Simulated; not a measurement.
# CoN, r2SCAN: a self-consistent calculation at fixed positions

Program: an electronic-structure code (development build), plane waves with its own PAW datasets. The cell is a known structure type with other elements put in, then strained and with its atoms displaced. It was generated, and needn't be a real material.

## Input

Lengths are in Å, energies in eV and positions fractional. Keys for the starting density, mixing and convergence are left out.

```yaml
crystal:
  lattice:
    - [0.001844, 2.159382, 2.128963]
    - [2.153765, -0.000923, 2.131731]
    - [2.118436, 2.12682, 0.034406]
  atoms:
    - { symbol: Co, position: [0.001847, 0.966005, 0.016994] }
    - { symbol: "N", position: [0.462226, 0.520222, 0.479743] }
kpoints:
  mp_grid: { grid: [7, 7, 7], shift: [0.5, 0.5, 0.0] }
magnetization:
  spin_polarized: true
scf:
  occupations: { method: fermi_dirac }
hamiltonian:
  pseudopotentials: { kind: paw }
  xc: r2scan
basis:
  ecutwfc: 500
```

## Result

- Free energy: -5515.2690 eV per cell, -2757.6345 eV per atom (its zero depends on the PAW datasets)
- Energy extrapolated to zero smearing: -5515.2527 eV per cell
- Valence electrons: 22
- k-points at the start of the run: 172
- Spin: collinear
- Total spin moment of the cell: about 2.0 μB

Electrons near each atom are the smooth valence density's integral over a sphere (radii in Å: Co 1.39, N 1.02). The spheres may overlap, only waves up to 11 Å⁻¹ are summed, and the values aren't ionic charges. The spin moments are the program's own, from other spheres that don't overlap.

| Atom | Electrons | Spin moment, μB |
|---|---|---|
| Co 1 | 16.72 | 1.89 |
| N 2 | 4.81 | -0.04 |

Long-wave Fourier components of the smooth valence density, as the integral over the cell of the density times exp(-iG·r), in electrons:

| h k l | d, Å | Re | Im |
|---|---|---|---|
| 0 1 0 | 2.475 | 8.16 | 2.76 |
| 1 1 1 | 2.474 | 8.39 | 0.39 |
| 1 0 0 | 2.470 | 8.44 | -0.81 |
| 0 0 1 | 2.421 | 8.25 | -1.54 |
| 1 0 1 | 2.143 | 12.1 | -0.39 |
| 0 1 1 | 2.135 | 12.3 | 1.08 |
| 1 1 0 | 2.113 | 12.0 | 2.25 |
| 1 -1 0 | 1.525 | 8.12 | -1.26 |
| 2 1 1 | 1.516 | 8.03 | 1.07 |
| 1 2 1 | 1.515 | 7.93 | 2.32 |
| 1 1 2 | 1.501 | 7.99 | 0.28 |
| 0 1 -1 | 1.493 | 7.73 | 2.00 |
| 1 0 -1 | 1.488 | 7.94 | 0.77 |
| 2 0 1 | 1.299 | 5.27 | -1.07 |

This state isn't known to be the ground state.
